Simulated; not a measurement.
# Nd4In2Ge4, r2SCAN: a self-consistent calculation at fixed positions

Program: an electronic-structure code (development build), plane waves with its own PAW datasets. The cell is a known structure type with other elements put in, then strained and with its atoms displaced. It was generated, and needn't be a real material.

## Input

Lengths are in Å, energies in eV and positions fractional. Keys for the starting density, mixing and convergence are left out.

```yaml
crystal:
  lattice:
    - [7.527829, -0.257111, -0.057818]
    - [-0.257111, 7.683241, -0.014726]
    - [-0.033173, -0.008449, 4.196206]
  atoms:
    - { symbol: Nd, position: [0.222896, 0.690079, 0.523939] }
    - { symbol: Nd, position: [0.344427, 0.187482, 0.456712] }
    - { symbol: Nd, position: [0.817146, 0.30168, 0.50189] }
    - { symbol: Nd, position: [0.661227, 0.769171, 0.5288] }
    - { symbol: In, position: [0.010018, 0.032907, 0.9404] }
    - { symbol: In, position: [0.511666, 0.468671, 0.984815] }
    - { symbol: Ge, position: [0.415753, 0.922305, 0.967965] }
    - { symbol: Ge, position: [0.10794, 0.336064, 0.988293] }
    - { symbol: Ge, position: [0.61874, 0.090637, 0.989839] }
    - { symbol: Ge, position: [0.902047, 0.652848, 0.946465] }
kpoints:
  mp_grid: { grid: [3, 3, 4], shift: [0.5, 0.5, 0.0] }
magnetization:
  spin_polarized: false
scf:
  occupations: { method: gaussian, width: 0.0283 }
  lower_state_search: standard
hamiltonian:
  pseudopotentials: { kind: paw }
  xc: r2scan
basis:
  ecutwfc: 500
```

## Result

- Free energy: -57808.2445 eV per cell, -5780.8245 eV per atom (its zero depends on the PAW datasets)
- Energy extrapolated to zero smearing: -57808.2261 eV per cell
- Valence electrons: 138
- k-points at the start of the run: 19
- Spin: not polarised

Electrons near each atom are the smooth valence density's integral over a sphere (radii in Å: Nd 1.40, In 1.40, Ge 1.40). The spheres may overlap, only waves up to 11 Å⁻¹ are summed, and the values aren't ionic charges.

| Atom | Electrons |
|---|---|
| Nd 1 | 11.51 |
| Nd 2 | 11.62 |
| Nd 3 | 11.56 |
| Nd 4 | 11.61 |
| In 5 | 11.55 |
| In 6 | 11.55 |
| Ge 7 | 13.73 |
| Ge 8 | 13.14 |
| Ge 9 | 13.66 |
| Ge 10 | 12.99 |

Long-wave Fourier components of the smooth valence density, as its integral over the cell times exp(-iG·r), in electrons:

| h k l | d, Å | Re | Im |
|---|---|---|---|
| 0 1 0 | 7.670 | 6.08 | -5.55 |
| 1 0 0 | 7.514 | -6.23 | 1.09 |
| 1 -1 0 | 5.559 | -8.56 | 1.22 |
| 1 1 0 | 5.195 | -14.9 | -4.25 |
| 0 0 1 | 4.196 | 27.2 | 12.8 |
| 0 2 0 | 3.835 | -8.66 | -6.30 |
| 2 0 0 | 3.757 | 9.97 | -0.45 |
| 0 1 -1 | 3.688 | 14.8 | -6.81 |
| 1 0 -1 | 3.688 | 5.81 | -2.81 |
| 0 1 1 | 3.674 | 1.33 | -4.34 |
| 1 0 1 | 3.639 | 0.14 | 5.63 |
| 1 -2 0 | 3.513 | -18.4 | 4.17 |
| 2 -1 0 | 3.468 | 11.0 | 3.13 |
| 1 -1 -1 | 3.362 | 2.12 | -0.01 |

This state isn't known to be the ground state.
